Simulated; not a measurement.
# Ru4S7, PBE: a self-consistent calculation at fixed positions

Program: an electronic-structure code (development build), plane waves with its own PAW datasets. The cell is a crystal's, with a point defect. It was generated, and needn't be a real material.

## Input

Lengths are in Å, energies in eV and positions fractional. Keys for the starting density, mixing and convergence are left out.

```yaml
crystal:
  lattice:
    - [5.445338, 0.00469, -0.009999]
    - [0.00469, 5.548789, 0.063022]
    - [-0.009999, 0.063022, 5.482841]
  atoms:
    - { symbol: Ru, position: [0.006942, 0.978971, 0.030268] }
    - { symbol: Ru, position: [0.508259, 0.976014, 0.513875] }
    - { symbol: Ru, position: [0.492928, 0.530559, 0.019683] }
    - { symbol: Ru, position: [0.992188, 0.474352, 0.474742] }
    - { symbol: S, position: [0.618494, 0.613493, 0.693517] }
    - { symbol: S, position: [0.179621, 0.892545, 0.421413] }
    - { symbol: S, position: [0.33357, 0.156382, 0.867442] }
    - { symbol: S, position: [0.363237, 0.377303, 0.38355] }
    - { symbol: S, position: [0.09125, 0.651022, 0.884767] }
    - { symbol: S, position: [0.86099, 0.134674, 0.616136] }
    - { symbol: S, position: [0.635137, 0.904061, 0.14729] }
kpoints:
  mp_grid: { grid: [4, 3, 4], shift: [0.5, 0.5, 0.5] }
magnetization:
  spin_polarized: false
scf:
  occupations: { method: fermi_dirac }
  lower_state_search: "off"
hamiltonian:
  pseudopotentials: { kind: paw }
  xc: pbe
basis:
  ecutwfc: 420
```

## Result

- Free energy: -29826.4283 eV per cell, -2711.4935 eV per atom (its zero depends on the PAW datasets)
- Energy extrapolated to zero smearing: -29826.3230 eV per cell
- Valence electrons: 106
- k-points at the start of the run: 24
- Spin: not polarised

Electrons near each atom are the smooth valence density's integral over a sphere (radii in Å: Ru 1.40, S 1.32). The spheres may overlap, only waves up to 11 Å⁻¹ are summed, and the values aren't ionic charges.

| Atom | Electrons |
|---|---|
| Ru 1 | 15.83 |
| Ru 2 | 16.33 |
| Ru 3 | 15.83 |
| Ru 4 | 15.48 |
| S 5 | 6.04 |
| S 6 | 6.14 |
| S 7 | 5.57 |
| S 8 | 5.72 |
| S 9 | 5.67 |
| S 10 | 5.77 |
| S 11 | 5.83 |

Long-wave Fourier components of the smooth valence density, as its integral over the cell times exp(-iG·r), in electrons:

| h k l | d, Å | Re | Im |
|---|---|---|---|
| 0 1 0 | 5.548 | 3.71 | 6.05 |
| 0 0 1 | 5.482 | -3.35 | -0.24 |
| 1 0 0 | 5.445 | -3.01 | -3.91 |
| 0 1 1 | 3.945 | 1.11 | 5.56 |
| 1 1 0 | 3.889 | -0.15 | -1.50 |
| 1 -1 0 | 3.883 | 3.44 | 3.70 |
| 1 0 -1 | 3.870 | 1.05 | -1.00 |
| 1 0 1 | 3.856 | -2.68 | -3.24 |
| 0 1 -1 | 3.856 | -0.98 | 7.19 |
| 1 -1 -1 | 3.197 | 34.3 | -1.13 |
| 1 1 1 | 3.192 | 34.4 | 3.56 |
| 1 1 -1 | 3.152 | 29.1 | 6.10 |
| 1 -1 1 | 3.141 | 37.4 | -5.34 |
| 0 2 0 | 2.774 | 33.8 | 2.59 |

This state isn't known to be the ground state.
